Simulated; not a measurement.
# EuNiDy2O5, r2SCAN: a self-consistent calculation at fixed positions

Program: an electronic-structure code (development build), plane waves with its own PAW datasets. The cell is a known structure type with other elements put in, at an estimated volume. It was generated, and needn't be a real material.

## Input

Lengths are in Å, energies in eV and positions fractional. Keys for the starting density, mixing and convergence are left out.

```yaml
crystal:
  lattice:
    - [0.0, 5.669396, 0.0]
    - [3.702723, 0.0, 0.0]
    - [1.851361, 2.834698, -5.570277]
  atoms:
    - { symbol: Eu, position: [0.0, 0.0, 0.0] }
    - { symbol: Ni, position: [0.5, 0.5, 0.0] }
    - { symbol: Dy, position: [0.7029, 0.2029, 0.5942] }
    - { symbol: Dy, position: [0.2971, 0.7971, 0.4058] }
    - { symbol: O, position: [0.112, 0.352, 0.296] }
    - { symbol: O, position: [0.592, 0.352, 0.296] }
    - { symbol: O, position: [0.888, 0.648, 0.704] }
    - { symbol: O, position: [0.408, 0.648, 0.704] }
    - { symbol: O, position: [0.5, 0.0, 0.0] }
kpoints:
  mp_grid: { grid: [4, 5, 3], shift: [0.5, 0.0, 0.5] }
magnetization:
  spin_polarized: false
scf:
  occupations: { method: fermi_dirac, width: 0.128 }
  lower_state_search: standard
hamiltonian:
  pseudopotentials: { kind: paw }
  xc: r2scan
basis:
  ecutwfc: 500
```

## Result

- Free energy: -38699.8615 eV per cell, -4299.9846 eV per atom (its zero depends on the PAW datasets)
- Energy extrapolated to zero smearing: -38699.3589 eV per cell
- Valence electrons: 105
- k-points at the start of the run: 30
- Spin: not polarised

Electrons near each atom are the smooth valence density's integral over a sphere (radii in Å: Eu 1.40, Ni 1.38, Dy 1.40, O 0.95). The spheres may overlap, only waves up to 11 Å⁻¹ are summed, and the values aren't ionic charges.

| Atom | Electrons |
|---|---|
| Eu 1 | 14.58 |
| Ni 2 | 18.31 |
| Dy 3 | 18.07 |
| Dy 4 | 18.07 |
| O 5 | 5.71 |
| O 6 | 5.71 |
| O 7 | 5.71 |
| O 8 | 5.71 |
| O 9 | 5.84 |

Long-wave Fourier components of the smooth valence density, as its integral over the cell times exp(-iG·r), in electrons:

| h k l | d, Å | Re | Im |
|---|---|---|---|
| 0 0 1 | 5.570 | 1.20 | 0.00 |
| 1 0 0 | 5.053 | -18.7 | 0.00 |
| 1 0 1 | 5.053 | -18.7 | 0.00 |
| 0 1 0 | 3.514 | -2.39 | 0.00 |
| 0 1 1 | 3.514 | -2.39 | 0.00 |
| 1 0 2 | 3.106 | 12.8 | 0.00 |
| 1 0 -1 | 3.106 | 12.8 | 0.00 |
| 1 1 1 | 3.100 | -5.80 | 0.00 |
| 1 -1 0 | 3.100 | -5.80 | 0.00 |
| 2 0 1 | 2.835 | 33.5 | 0.00 |
| 0 0 2 | 2.785 | 21.0 | 0.00 |
| 1 1 0 | 2.709 | 36.7 | 0.00 |
| 1 1 2 | 2.709 | 36.7 | 0.00 |
| 1 -1 1 | 2.709 | 36.7 | 0.00 |

This state isn't known to be the ground state.
